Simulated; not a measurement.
# Er2BaNiO5, a composed functional: a self-consistent calculation at fixed positions

Program: an electronic-structure code (development build), plane waves with its own PAW datasets. The cell is strained, with displaced atoms. It was generated, and needn't be a real material.

## Input

Lengths are in Å, energies in eV and positions fractional. Keys for the starting density, mixing and convergence are left out.

```yaml
crystal:
  lattice:
    - [-0.00119, 5.756815, 0.038132]
    - [3.775705, -0.000778, -0.099446]
    - [2.036876, 2.840496, -5.634694]
  atoms:
    - { symbol: Er, position: [0.187572, 0.216918, 0.58735] }
    - { symbol: Er, position: [0.789164, 0.789415, 0.405516] }
    - { symbol: Ba, position: [0.498725, 0.997615, 0.999859] }
    - { symbol: Ni, position: [0.003945, 0.504251, 0.999561] }
    - { symbol: O, position: [0.381794, 0.639255, 0.711722] }
    - { symbol: O, position: [0.898583, 0.642423, 0.705863] }
    - { symbol: O, position: [0.604555, 0.332762, 0.315393] }
    - { symbol: O, position: [0.09909, 0.350405, 0.304033] }
    - { symbol: O, position: [0.003984, 0.998525, 0.00192] }
kpoints:
  mp_grid: { grid: [4, 5, 3], shift: [0.0, 0.0, 0.5] }
magnetization:
  spin_polarized: false
scf:
  occupations: { method: fermi_dirac, width: 0.0375 }
  lower_state_search: "off"
hamiltonian:
  pseudopotentials: { kind: paw }
  xc: { exchange: pbe, correlation: none }
basis:
  ecutwfc: 420
```

## Result

- Free energy: -38431.8085 eV per cell, -4270.2009 eV per atom (its zero depends on the PAW datasets)
- Energy extrapolated to zero smearing: -38431.6923 eV per cell
- Valence electrons: 102
- k-points at the start of the run: 31
- Spin: not polarised

Electrons near each atom are the smooth valence density's integral over a sphere (radii in Å: Er 1.40, Ba 1.40, Ni 1.38, O 0.95). The spheres may overlap, only waves up to 11 Å⁻¹ are summed, and the values aren't ionic charges.

| Atom | Electrons |
|---|---|
| Er 1 | 20.23 |
| Er 2 | 20.15 |
| Ba 3 | 7.38 |
| Ni 4 | 17.99 |
| O 5 | 5.65 |
| O 6 | 5.67 |
| O 7 | 5.67 |
| O 8 | 5.70 |
| O 9 | 5.78 |

Long-wave Fourier components of the smooth valence density, as its integral over the cell times exp(-iG·r), in electrons:

| h k l | d, Å | Re | Im |
|---|---|---|---|
| 0 0 1 | 5.598 | -9.99 | -0.30 |
| 1 0 0 | 5.147 | 27.1 | -0.04 |
| 1 0 1 | 5.092 | 24.7 | 0.07 |
| 0 1 1 | 3.633 | -5.82 | 0.48 |
| 0 1 0 | 3.518 | -9.56 | -0.29 |
| 1 1 1 | 3.155 | 16.8 | 2.67 |
| 1 -1 0 | 3.155 | 15.9 | 2.63 |
| 1 0 -1 | 3.151 | -9.04 | -1.96 |
| 1 0 2 | 3.112 | -7.97 | -3.18 |
| 2 0 1 | 2.878 | 30.9 | 4.04 |
| 1 -1 -1 | 2.811 | -33.5 | -1.40 |
| 0 0 2 | 2.799 | 18.0 | 2.09 |
| 1 1 2 | 2.793 | -34.4 | -1.83 |
| 0 1 2 | 2.726 | -11.1 | -1.27 |

This state isn't known to be the ground state.
